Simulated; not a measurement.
# IrLiIn2, a composed functional: a self-consistent calculation at fixed positions

Program: an electronic-structure code (development build), plane waves with its own PAW datasets. The cell is strained, with displaced atoms. It was generated, and needn't be a real material.

## Input

Lengths are in Å, energies in eV and positions fractional. Keys for the starting density, mixing and convergence are left out.

```yaml
crystal:
  lattice:
    - [-0.04226, 3.130977, 3.246494]
    - [3.224117, -0.082426, 3.286661]
    - [3.196352, 3.143379, -0.054661]
  atoms:
    - { symbol: Ir, position: [0.012931, 0.994097, 0.989353] }
    - { symbol: Li, position: [0.495597, 0.512159, 0.498763] }
    - { symbol: In, position: [0.256619, 0.232963, 0.25476] }
    - { symbol: In, position: [0.757348, 0.734918, 0.723497] }
kpoints:
  mp_grid: { grid: [5, 5, 5], shift: [0.5, 0.0, 0.0] }
magnetization:
  spin_polarized: false
scf:
  occupations: { method: fermi_dirac }
  lower_state_search: "off"
hamiltonian:
  pseudopotentials: { kind: paw }
  xc: { exchange: { b88: 0.47, rpbe: 0.53 }, correlation: lyp }
basis:
  ecutwfc: 420
```

## Result

- Free energy: -23368.8371 eV per cell, -5842.2093 eV per atom (its zero depends on the PAW datasets)
- Energy extrapolated to zero smearing: -23368.8110 eV per cell
- Valence electrons: 46
- k-points at the start of the run: 63
- Spin: not polarised

Electrons near each atom are the smooth valence density's integral over a sphere (radii in Å: Ir 1.40, Li 1.40, In 1.40). The spheres may overlap, only waves up to 11 Å⁻¹ are summed, and the values aren't ionic charges.

| Atom | Electrons |
|---|---|
| Ir 1 | 16.05 |
| Li 2 | 2.88 |
| In 3 | 11.64 |
| In 4 | 11.64 |

Long-wave Fourier components of the smooth valence density, as its integral over the cell times exp(-iG·r), in electrons:

| h k l | d, Å | Re | Im |
|---|---|---|---|
| 0 1 0 | 3.792 | 10.2 | 0.63 |
| 0 0 1 | 3.747 | 8.19 | 0.68 |
| 1 0 0 | 3.730 | 9.93 | -1.05 |
| 1 1 1 | 3.664 | 11.4 | 0.55 |
| 1 1 0 | 3.293 | -3.46 | -1.52 |
| 0 1 1 | 3.231 | -3.20 | -1.74 |
| 1 0 1 | 3.177 | -3.33 | -0.47 |
| 0 1 -1 | 2.321 | 20.3 | 0.02 |
| 1 0 -1 | 2.312 | 20.1 | -2.31 |
| 1 2 1 | 2.300 | 19.8 | 2.79 |
| 1 -1 0 | 2.290 | 19.9 | -2.31 |
| 2 1 1 | 2.253 | 19.5 | 0.48 |
| 1 1 2 | 2.241 | 19.0 | 2.65 |
| 1 2 0 | 1.993 | 4.00 | 0.12 |

This state isn't known to be the ground state.
